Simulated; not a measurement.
# ScAs, RPBE with spin-orbit coupling: a self-consistent calculation at fixed positions

Program: an electronic-structure code (development build), plane waves with its own PAW datasets. The cell matches entry 9008711 of the Crystallography Open Database, at 1.025 times its volume per atom.

## Input

Lengths are in Å, energies in eV and positions fractional. Keys for the starting density, mixing and convergence are left out.

```yaml
crystal:
  lattice:
    - [0.0, 2.76593, 2.76593]
    - [2.76593, 0.0, 2.76593]
    - [2.76593, 2.76593, 0.0]
  atoms:
    - { symbol: Sc, position: [0.0, 0.0, 0.0] }
    - { symbol: As, position: [0.5, 0.5, 0.5] }
kpoints:
  mp_grid: { grid: [6, 6, 6], shift: [0.0, 0.0, 0.0] }
magnetization:
  noncollinear: true
  spin_orbit: true
scf:
  occupations: { method: fermi_dirac }
hamiltonian:
  pseudopotentials: { kind: paw_fr }
  xc: rpbe
basis:
  ecutwfc: 420
```

## Result

- Free energy: -7005.0252 eV per cell, -3502.5126 eV per atom (its zero depends on the PAW datasets)
- Energy extrapolated to zero smearing: -7005.0196 eV per cell
- Valence electrons: 26
- k-points at the start of the run: 16
- Spin: spinor wavefunctions, with every site's spin moment under 0.01 μB

Electrons near each atom are the smooth valence density's integral over a sphere (radii in Å: Sc 1.40, As 1.40). The spheres may overlap, only waves up to 11 Å⁻¹ are summed, and the values aren't ionic charges.

| Atom | Electrons |
|---|---|
| Sc 1 | 9.49 |
| As 2 | 14.25 |

Long-wave Fourier components of the smooth valence density, as its integral over the cell times exp(-iG·r), in electrons:

| h k l | d, Å | Re | Im |
|---|---|---|---|
| 0 0 1 | 3.194 | -3.93 | 0.00 |
| 0 1 0 | 3.194 | -3.93 | 0.00 |
| 1 0 0 | 3.194 | -3.93 | 0.00 |
| 1 1 1 | 3.194 | -3.93 | 0.00 |
| 0 1 1 | 2.766 | 15.4 | 0.00 |
| 1 0 1 | 2.766 | 15.4 | 0.00 |
| 1 1 0 | 2.766 | 15.4 | 0.00 |
| 0 1 -1 | 1.956 | 10.9 | 0.00 |
| 1 0 -1 | 1.956 | 10.9 | 0.00 |
| 1 1 2 | 1.956 | 10.9 | 0.00 |
| 1 -1 0 | 1.956 | 10.9 | 0.00 |
| 1 2 1 | 1.956 | 10.9 | 0.00 |
| 2 1 1 | 1.956 | 10.9 | 0.00 |
| 1 1 -1 | 1.668 | -2.72 | 0.00 |

This state isn't known to be the ground state.
